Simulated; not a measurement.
# Yb2Sn6, PBE +U: a self-consistent calculation at fixed positions

Program: an electronic-structure code (development build), plane waves with its own PAW datasets. The cell matches entry 1541117 of the Crystallography Open Database, at 0.976 times its volume per atom.

## Input

Lengths are in Å, energies in eV and positions fractional. Keys for the starting density, mixing and convergence are left out.

```yaml
crystal:
  lattice:
    - [4.82156419, 0.0, 4.82156419]
    - [0.0, 4.82156419, 0.0]
    - [4.82156419, 0.0, -4.82156419]
  atoms:
    - { symbol: Yb, position: [0.0, 0.0, 0.0], spin: 1.0 }
    - { symbol: Yb, position: [0.5, 0.0, 0.5], spin: -1.0 }
    - { symbol: Sn, position: [0.25, 0.5, 0.75], spin: 0.0 }
    - { symbol: Sn, position: [0.75, 0.5, 0.25], spin: 0.0 }
    - { symbol: Sn, position: [0.0, 0.0, 0.5], spin: 0.0 }
    - { symbol: Sn, position: [0.5, 0.0, 0.0], spin: 0.0 }
    - { symbol: Sn, position: [0.25, 0.5, 0.25], spin: 0.0 }
    - { symbol: Sn, position: [0.75, 0.5, 0.75], spin: 0.0 }
kpoints:
  mp_grid: { grid: [3, 4, 3], shift: [0.0, 0.5, 0.0] }
magnetization:
  spin_polarized: true
scf:
  occupations: { method: cold, width: 0.0206 }
hamiltonian:
  pseudopotentials: { kind: paw }
  xc: pbe
  hubbard:
    projectors: all-electron-ortho-atomic
    sites: [{ species: Yb, l: f, u_eff: 3.13 }]
basis:
  ecutwfc: 420
```

## Result

- Free energy: -63738.0368 eV per cell, -7967.2546 eV per atom (its zero depends on the PAW datasets)
- Energy extrapolated to zero smearing: -63738.0364 eV per cell
- Valence electrons: 132
- k-points at the start of the run: 6
- Spin: collinear, with every site's spin moment under 0.01 μB

Electrons near each atom are the smooth valence density's integral over a sphere (radii in Å: Yb 1.40, Sn 1.40). The spheres may overlap, only waves up to 11 Å⁻¹ are summed, and the values aren't ionic charges.

| Atom | Electrons |
|---|---|
| Yb 1 | 22.06 |
| Yb 2 | 22.06 |
| Sn 3 | 12.15 |
| Sn 4 | 12.15 |
| Sn 5 | 12.15 |
| Sn 6 | 12.15 |
| Sn 7 | 12.15 |
| Sn 8 | 12.15 |

Long-wave Fourier components of the smooth valence density, as its integral over the cell times exp(-iG·r), in electrons:

| h k l | d, Å | Re | Im |
|---|---|---|---|
| 0 1 0 | 4.822 | 18.4 | 0.00 |
| 1 0 1 | 4.822 | 18.4 | 0.00 |
| 1 0 -1 | 4.822 | 18.4 | 0.00 |
| 0 0 2 | 3.409 | 17.2 | 0.00 |
| 1 1 1 | 3.409 | 17.2 | 0.00 |
| 1 1 -1 | 3.409 | 17.2 | 0.00 |
| 1 -1 1 | 3.409 | 17.2 | 0.00 |
| 1 -1 -1 | 3.409 | 17.2 | 0.00 |
| 2 0 0 | 3.409 | 17.2 | 0.00 |
| 0 1 2 | 2.784 | 77.0 | 0.00 |
| 0 1 -2 | 2.784 | 77.0 | 0.00 |
| 2 1 0 | 2.784 | 77.0 | 0.00 |
| 2 -1 0 | 2.784 | 77.0 | 0.00 |
| 0 2 0 | 2.411 | 67.7 | 0.00 |

This state isn't known to be the ground state.
